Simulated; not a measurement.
# Am2Br2O2, a composed functional: a self-consistent calculation at fixed positions

Program: an electronic-structure code (development build), plane waves with its own PAW datasets. The cell matches entry 1530991 of the Crystallography Open Database, at 1.014 times its volume per atom.

## Input

Lengths are in Å, energies in eV and positions fractional. Keys for the starting density, mixing and convergence are left out.

```yaml
crystal:
  lattice:
    - [4.000662, 0.0, 0.0]
    - [0.0, 4.000662, 0.0]
    - [0.0, 0.0, 7.679824]
  atoms:
    - { symbol: Am, position: [0.0, 0.5, 0.1789], spin: 6.0 }
    - { symbol: Am, position: [0.5, 0.0, 0.8211], spin: -6.0 }
    - { symbol: Br, position: [0.0, 0.5, 0.6183], spin: 0.0 }
    - { symbol: Br, position: [0.5, 0.0, 0.3817], spin: 0.0 }
    - { symbol: O, position: [0.0, 0.0, 0.0], spin: 0.0 }
    - { symbol: O, position: [0.5, 0.5, 0.0], spin: 0.0 }
kpoints:
  mp_grid: { grid: [5, 5, 3], shift: [0, 0, 0] }
magnetization:
  spin_polarized: true
scf:
  occupations: { method: fermi_dirac, width: 0.15 }
hamiltonian:
  pseudopotentials: { kind: paw }
  xc:
    exchange: pbe
    correlation: pbe
    exx: { coeff: 0.413, omega: 0.191 }
basis:
  ecutwfc: 420
```

## Result

- Free energy: -37941.8850 eV per cell, -6323.6475 eV per atom (its zero depends on the PAW datasets)
- Energy extrapolated to zero smearing: -37941.8850 eV per cell
- Valence electrons: 60
- k-points at the start of the run: 12
- Spin: collinear
- Total spin moment of the cell: about 0.0 μB

Electrons near each atom are the smooth valence density's integral over a sphere (radii in Å: Am 1.40, Br 1.40, O 0.95). The spheres may overlap, only waves up to 11 Å⁻¹ are summed, and the values aren't ionic charges. The spin moments are the program's own, from other spheres that don't overlap.

| Atom | Electrons | Spin moment, μB |
|---|---|---|
| Am 1 | 14.14 | 5.56 |
| Am 2 | 14.14 | -5.56 |
| Br 3 | 6.18 | 0.01 |
| Br 4 | 6.18 | -0.01 |
| O 5 | 5.72 | 0.00 |
| O 6 | 5.72 | 0.00 |

Long-wave Fourier components of the smooth valence density, as the integral over the cell of the density times exp(-iG·r), in electrons:

| h k l | d, Å | Re | Im |
|---|---|---|---|
| 0 0 1 | 7.680 | 15.6 | 0.00 |
| 0 0 2 | 3.840 | -2.30 | 0.00 |
| 0 1 1 | 3.548 | 0.00 | 13.1 |
| 0 1 -1 | 3.548 | 0.00 | -13.1 |
| 1 0 1 | 3.548 | 0.00 | -13.1 |
| 1 0 -1 | 3.548 | 0.00 | 13.1 |
| 1 1 0 | 2.829 | -12.4 | 0.00 |
| 1 -1 0 | 2.829 | -12.4 | 0.00 |
| 0 1 2 | 2.770 | 0.00 | 17.1 |
| 0 1 -2 | 2.770 | 0.00 | -17.1 |
| 1 0 2 | 2.770 | 0.00 | -17.1 |
| 1 0 -2 | 2.770 | 0.00 | 17.1 |
| 1 1 1 | 2.655 | 5.26 | 0.00 |
| 1 1 -1 | 2.655 | 5.26 | 0.00 |

This state isn't known to be the ground state. An open f shell has many self-consistent states, and a run often ends in a higher one.
